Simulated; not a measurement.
# Si2S2Hf2, PBE: a self-consistent calculation at fixed positions

Program: an electronic-structure code (development build), plane waves with its own PAW datasets. The cell is a slab in vacuum. It was generated, and needn't be a real material.

## Input

Lengths are in Å, energies in eV and positions fractional. Keys for the starting density, mixing and convergence are left out.

```yaml
crystal:
  lattice:
    - [8.013428, 0.0, 0.0]
    - [0.021368, -3.536802, 0.0]
    - [0.0, 0.0, 19.03618819]
  atoms:
    - { symbol: Si, position: [0.016858, 0.874784, 0.55524607] }
    - { symbol: Si, position: [0.007191, 0.532578, 0.45326412] }
    - { symbol: S, position: [0.609065, 0.467021, 0.5538865] }
    - { symbol: S, position: [0.369205, 0.984563, 0.45497064] }
    - { symbol: Hf, position: [0.281758, 0.465877, 0.54686122] }
    - { symbol: Hf, position: [0.742411, 0.014369, 0.44475393] }
kpoints:
  mp_grid: { grid: [3, 5, 1], shift: [0.5, 0.5, 0.0] }
magnetization:
  spin_polarized: false
scf:
  occupations: { method: fermi_dirac }
hamiltonian:
  pseudopotentials: { kind: paw }
  xc: pbe
basis:
  ecutwfc: 420
efield:
  axis: 3
  dipole_correction: true
```

## Result

- Free energy: -34517.4326 eV per cell, -5752.9054 eV per atom (its zero depends on the PAW datasets)
- Energy extrapolated to zero smearing: -34517.3601 eV per cell
- Valence electrons: 72
- k-points at the start of the run: 8
- Spin: not polarised

Electrons near each atom are the smooth valence density's integral over a sphere (radii in Å: Si 1.40, S 1.32, Hf 1.40). The spheres may overlap, only waves up to 11 Å⁻¹ are summed, and the values aren't ionic charges.

| Atom | Electrons |
|---|---|
| Si 1 | 3.23 |
| Si 2 | 3.26 |
| S 3 | 5.18 |
| S 4 | 5.26 |
| Hf 5 | 23.93 |
| Hf 6 | 23.67 |

Long-wave Fourier components of the smooth valence density, as the integral over the cell of the density times exp(-iG·r), in electrons:

| h k l | d, Å | Re | Im |
|---|---|---|---|
| 0 0 1 | 19.036 | -67.3 | -0.76 |
| 0 0 2 | 9.518 | 54.3 | 1.26 |
| 1 0 0 | 8.013 | -7.03 | -0.58 |
| 1 0 1 | 7.386 | 19.3 | -0.20 |
| 1 0 -1 | 7.386 | -5.83 | 2.17 |
| 0 0 3 | 6.345 | -36.2 | -1.31 |
| 1 0 2 | 6.130 | -29.0 | 0.12 |
| 1 0 -2 | 6.130 | 17.4 | -4.28 |
| 1 0 3 | 4.975 | 34.8 | 0.58 |
| 1 0 -3 | 4.975 | -26.2 | 6.40 |
| 0 0 4 | 4.759 | 16.7 | 0.81 |
| 1 0 4 | 4.092 | -36.2 | -1.54 |
| 1 0 -4 | 4.092 | 31.4 | -8.02 |
| 2 0 0 | 4.007 | -34.2 | 5.37 |

This state isn't known to be the ground state.
